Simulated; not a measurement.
# La4Sb4Au4, r2SCAN: a self-consistent calculation at fixed positions

Program: an electronic-structure code (development build), plane waves with its own PAW datasets. The cell matches entry 4123309 of the Crystallography Open Database, at 0.980 times its volume per atom.

## Input

Lengths are in Å, energies in eV and positions fractional. Keys for the starting density, mixing and convergence are left out.

```yaml
crystal:
  lattice:
    - [2.303248, 3.989347, 0.0]
    - [-2.303258, 3.989347, 0.0]
    - [0.0, 0.0, 16.71573]
  atoms:
    - { symbol: La, position: [0.0, 0.0, 0.0] }
    - { symbol: La, position: [0.0, 0.0, 0.5] }
    - { symbol: Sb, position: [0.33333, 0.33334, 0.1128] }
    - { symbol: Sb, position: [0.66667, 0.66666, 0.6128] }
    - { symbol: Sb, position: [0.33333, 0.33334, 0.3872] }
    - { symbol: Sb, position: [0.66667, 0.66666, 0.8872] }
    - { symbol: Au, position: [0.33333, 0.33334, 0.65742] }
    - { symbol: Au, position: [0.66667, 0.66666, 0.15742] }
    - { symbol: Au, position: [0.33333, 0.33334, 0.84258] }
    - { symbol: Au, position: [0.66667, 0.66666, 0.34258] }
    - { symbol: La, position: [0.0, 0.0, 0.25] }
    - { symbol: La, position: [0.0, 0.0, 0.75] }
kpoints:
  mp_grid: { grid: [5, 5, 1], shift: [0.0, 0.0, 0.5] }
magnetization:
  spin_polarized: false
scf:
  occupations: { method: fermi_dirac }
  lower_state_search: "off"
hamiltonian:
  pseudopotentials: { kind: paw }
  xc: r2scan
basis:
  ecutwfc: 500
```

## Result

- Free energy: -103722.3779 eV per cell, -8643.5315 eV per atom (its zero depends on the PAW datasets)
- Energy extrapolated to zero smearing: -103722.3634 eV per cell
- Valence electrons: 180
- k-points at the start of the run: 5
- Spin: not polarised

Electrons near each atom are the smooth valence density's integral over a sphere (radii in Å: La 1.40, Sb 1.40, Au 1.40). The spheres may overlap, only waves up to 11 Å⁻¹ are summed, and the values aren't ionic charges.

| Atom | Electrons |
|---|---|
| La 1 | 8.16 |
| La 2 | 8.16 |
| Sb 3 | 13.29 |
| Sb 4 | 13.29 |
| Sb 5 | 13.29 |
| Sb 6 | 13.29 |
| Au 7 | 18.01 |
| Au 8 | 18.01 |
| Au 9 | 18.01 |
| Au 10 | 18.01 |
| La 11 | 8.23 |
| La 12 | 8.23 |

Long-wave Fourier components of the smooth valence density, as its integral over the cell times exp(-iG·r), in electrons:

| h k l | d, Å | Re | Im |
|---|---|---|---|
| 0 0 2 | 8.358 | -19.8 | 0.00 |
| 0 0 4 | 4.179 | -57.7 | 0.00 |
| 1 0 0 | 3.989 | -27.1 | 0.00 |
| 0 1 0 | 3.989 | -27.1 | 0.00 |
| 1 1 0 | 3.989 | -27.1 | 0.00 |
| 1 0 1 | 3.880 | 16.8 | 0.00 |
| 1 0 -1 | 3.880 | -16.8 | 0.00 |
| 0 1 1 | 3.880 | 16.8 | 0.00 |
| 0 1 -1 | 3.880 | -16.8 | 0.00 |
| 1 1 1 | 3.880 | -16.8 | 0.00 |
| 1 1 -1 | 3.880 | 16.8 | 0.00 |
| 1 0 2 | 3.600 | 7.44 | 0.00 |
| 1 0 -2 | 3.600 | 7.44 | 0.00 |
| 0 1 2 | 3.600 | 7.44 | 0.00 |

This state isn't known to be the ground state.
